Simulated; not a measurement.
# C4Ga2N4, a composed functional: a self-consistent calculation at fixed positions

Program: an electronic-structure code (development build), plane waves with its own PAW datasets. The cell is a known structure type with other elements put in, then strained and with its atoms displaced. It was generated, and needn't be a real material.

## Input

Lengths are in Å, energies in eV and positions fractional. Keys for the starting density, mixing and convergence are left out.

```yaml
crystal:
  lattice:
    - [6.240991, -0.029993, -0.008957]
    - [-0.029993, 6.282876, -0.018531]
    - [-0.008957, -0.018531, 6.243034]
  atoms:
    - { symbol: C, position: [0.186749, 0.19223, 0.19362] }
    - { symbol: C, position: [0.183009, 0.811612, 0.801136] }
    - { symbol: C, position: [0.818304, 0.810801, 0.17977] }
    - { symbol: C, position: [0.818836, 0.194969, 0.815223] }
    - { symbol: Ga, position: [0.009705, 0.999867, 0.009847] }
    - { symbol: Ga, position: [0.496837, 0.506622, 0.502976] }
    - { symbol: "N", position: [0.300901, 0.294731, 0.299867] }
    - { symbol: "N", position: [0.301901, 0.699159, 0.70933] }
    - { symbol: "N", position: [0.687476, 0.694039, 0.298783] }
    - { symbol: "N", position: [0.701808, 0.298435, 0.704053] }
kpoints:
  mp_grid: { grid: [2, 2, 2], shift: [0, 0, 0] }
magnetization:
  spin_polarized: false
scf:
  occupations: { method: fermi_dirac }
hamiltonian:
  pseudopotentials: { kind: paw }
  xc:
    exchange: hjs_pbesol
    correlation: pbesol
    exx: { coeff: 0.306, omega: 0.216 }
total_charge: 2
basis:
  ecutwfc: 420
```

## Result

The hybrid ran on the mesh above. Its free energy and density were then corrected to a 3×3×3 mesh, by adding the change that a PBEsol run showed between the two meshes.

- Free energy: -10023.4781 eV per cell, -1002.3478 eV per atom (its zero depends on the PAW datasets)
- Valence electrons: 60
- k-points at the start of the run: 8
- Spin: not polarised

Electrons near each atom are the smooth valence density's integral over a sphere (radii in Å: C 1.06, Ga 1.40, N 1.02). The spheres may overlap, only waves up to 11 Å⁻¹ are summed, and the values aren't ionic charges.

| Atom | Electrons |
|---|---|
| C 1 | 4.52 |
| C 2 | 4.40 |
| C 3 | 3.89 |
| C 4 | 4.30 |
| Ga 5 | 12.28 |
| Ga 6 | 11.42 |
| N 7 | 5.25 |
| N 8 | 5.22 |
| N 9 | 4.89 |
| N 10 | 5.14 |

Long-wave Fourier components of the smooth valence density, as its integral over the cell times exp(-iG·r), in electrons:

| h k l | d, Å | Re | Im |
|---|---|---|---|
| 0 1 0 | 6.283 | -0.50 | 0.21 |
| 0 0 1 | 6.243 | 0.02 | -0.26 |
| 1 0 0 | 6.241 | -0.28 | -1.05 |
| 1 -1 0 | 4.449 | 24.0 | 0.03 |
| 0 1 -1 | 4.442 | 24.1 | 0.54 |
| 1 0 -1 | 4.420 | 24.2 | 0.32 |
| 0 1 1 | 4.415 | 23.4 | -1.10 |
| 1 0 1 | 4.407 | 23.8 | -0.55 |
| 1 1 0 | 4.407 | 24.3 | -1.44 |
| 1 -1 1 | 3.627 | 0.22 | -22.8 |
| 1 -1 -1 | 3.619 | 0.41 | 20.7 |
| 1 1 -1 | 3.611 | 0.79 | -20.9 |
| 1 1 1 | 3.590 | 0.18 | 20.5 |
| 0 2 0 | 3.141 | 0.55 | -1.04 |

This state isn't known to be the ground state.
